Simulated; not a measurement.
# K2In2Te4, PBE: a self-consistent calculation at fixed positions

Program: an electronic-structure code (development build), plane waves with its own PAW datasets. The cell is strained, with displaced atoms. It was generated, and needn't be a real material.

## Input

Lengths are in Å, energies in eV and positions fractional. Keys for the starting density, mixing and convergence are left out.

```yaml
crystal:
  lattice:
    - [-4.243339, 4.232386, 3.64271]
    - [4.260178, -4.202304, 3.627137]
    - [4.19171, 4.150675, -3.607337]
  atoms:
    - { symbol: K, position: [0.229955, 0.23352, 0.94541] }
    - { symbol: K, position: [0.783115, 0.778924, 0.013462] }
    - { symbol: In, position: [0.696296, 0.22013, 0.464482] }
    - { symbol: In, position: [0.229934, 0.747651, 0.498804] }
    - { symbol: Te, position: [0.169827, 0.326772, 0.526902] }
    - { symbol: Te, position: [0.290484, 0.849769, 0.140208] }
    - { symbol: Te, position: [0.787846, 0.707222, 0.492969] }
    - { symbol: Te, position: [0.658267, 0.198151, 0.802392] }
kpoints:
  mp_grid: { grid: [3, 3, 3], shift: [0.0, 0.0, 0.5] }
magnetization:
  spin_polarized: false
scf:
  occupations: { method: fermi_dirac }
  lower_state_search: "off"
hamiltonian:
  pseudopotentials: { kind: paw }
  xc: pbe
basis:
  ecutwfc: 420
```

## Result

- Free energy: -42194.9450 eV per cell, -5274.3681 eV per atom (its zero depends on the PAW datasets)
- Energy extrapolated to zero smearing: -42194.9442 eV per cell
- Valence electrons: 108
- k-points at the start of the run: 14
- Spin: not polarised

Electrons near each atom are the smooth valence density's integral over a sphere (radii in Å: K 1.40, In 1.40, Te 1.40). The spheres may overlap, only waves up to 11 Å⁻¹ are summed, and the values aren't ionic charges.

| Atom | Electrons |
|---|---|
| K 1 | 7.88 |
| K 2 | 7.86 |
| In 3 | 11.65 |
| In 4 | 11.41 |
| Te 5 | 14.13 |
| Te 6 | 14.25 |
| Te 7 | 14.11 |
| Te 8 | 14.31 |

Long-wave Fourier components of the smooth valence density, as the integral over the cell of the density times exp(-iG·r), in electrons:

| h k l | d, Å | Re | Im |
|---|---|---|---|
| 1 -1 0 | 5.988 | -13.4 | -6.54 |
| 0 0 1 | 5.915 | -21.3 | 3.46 |
| 0 1 0 | 5.524 | 6.26 | -0.67 |
| 1 0 0 | 5.515 | -0.80 | -1.05 |
| 1 0 -1 | 5.498 | 3.32 | -2.64 |
| 0 1 -1 | 5.469 | -7.42 | 4.66 |
| 1 -1 -1 | 4.226 | 6.15 | -7.33 |
| 1 -1 1 | 4.191 | 0.36 | -3.29 |
| 1 1 -1 | 3.635 | 14.9 | -3.07 |
| 1 -2 0 | 3.363 | -26.8 | -11.1 |
| 2 -1 -1 | 3.361 | -31.0 | -12.2 |
| 2 -1 0 | 3.357 | 27.8 | 10.7 |
| 0 1 1 | 3.347 | 30.7 | -1.33 |
| 1 -2 1 | 3.342 | 23.4 | 10.8 |

This state isn't known to be the ground state.
